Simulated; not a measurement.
# Ru4Yb2, a composed functional: a self-consistent calculation at fixed positions

Program: an electronic-structure code (development build), plane waves with its own PAW datasets. The cell is a known structure type with other elements put in, then strained and with its atoms displaced. It was generated, and needn't be a real material.

## Input

Lengths are in Å, energies in eV and positions fractional. Keys for the starting density, mixing and convergence are left out.

```yaml
crystal:
  lattice:
    - [-0.022206, 3.693439, 3.705704]
    - [3.689426, -0.02102, 3.704518]
    - [3.691993, 3.694819, -0.023586]
  atoms:
    - { symbol: Ru, position: [0.641636, 0.641009, 0.595507] }
    - { symbol: Ru, position: [0.117899, 0.632384, 0.624738] }
    - { symbol: Ru, position: [0.599575, 0.626317, 0.149531] }
    - { symbol: Ru, position: [0.638382, 0.127898, 0.630329] }
    - { symbol: Yb, position: [0.014738, 0.0101, 0.983063] }
    - { symbol: Yb, position: [0.284735, 0.267221, 0.238715] }
kpoints:
  mp_grid: { grid: [3, 3, 3], shift: [0, 0, 0] }
magnetization:
  spin_polarized: false
scf:
  occupations: { method: fermi_dirac, width: 0.1493 }
hamiltonian:
  pseudopotentials: { kind: paw }
  xc:
    exchange: pbe
    correlation: pbe
    exx: { coeff: 0.247, omega: 0.261 }
basis:
  ecutwfc: 420
```

## Result

The hybrid ran on the mesh above. Its free energy and density were then corrected to a 4×4×4 mesh, by adding the change that a PBE run showed between the two meshes.

- Free energy: -51107.9813 eV per cell, -8517.9969 eV per atom (its zero depends on the PAW datasets)
- Valence electrons: 112
- k-points at the start of the run: 14
- Spin: not polarised

Electrons near each atom are the smooth valence density's integral over a sphere (radii in Å: Ru 1.40, Yb 1.40). The spheres may overlap, only waves up to 11 Å⁻¹ are summed, and the values aren't ionic charges.

| Atom | Electrons |
|---|---|
| Ru 1 | 15.38 |
| Ru 2 | 15.36 |
| Ru 3 | 15.38 |
| Ru 4 | 15.35 |
| Yb 5 | 22.27 |
| Yb 6 | 22.30 |

Long-wave Fourier components of the smooth valence density, as its integral over the cell times exp(-iG·r), in electrons:

| h k l | d, Å | Re | Im |
|---|---|---|---|
| 0 0 1 | 4.292 | 0.73 | -2.68 |
| 1 0 0 | 4.290 | -1.42 | -2.97 |
| 0 1 0 | 4.288 | 1.18 | -2.08 |
| 1 1 1 | 4.256 | 6.05 | 1.59 |
| 1 1 0 | 3.717 | 1.34 | 3.37 |
| 1 0 1 | 3.704 | -0.81 | 3.07 |
| 0 1 1 | 3.702 | 2.89 | 1.38 |
| 0 1 -1 | 2.632 | 29.5 | -9.45 |
| 1 0 -1 | 2.632 | 29.3 | -13.2 |
| 1 -1 0 | 2.626 | 30.0 | -0.96 |
| 2 1 1 | 2.616 | 28.0 | -8.89 |
| 1 2 1 | 2.614 | 29.1 | -5.27 |
| 1 1 2 | 2.612 | 29.8 | -3.31 |
| 1 1 -1 | 2.247 | 20.6 | -22.7 |

This state isn't known to be the ground state.
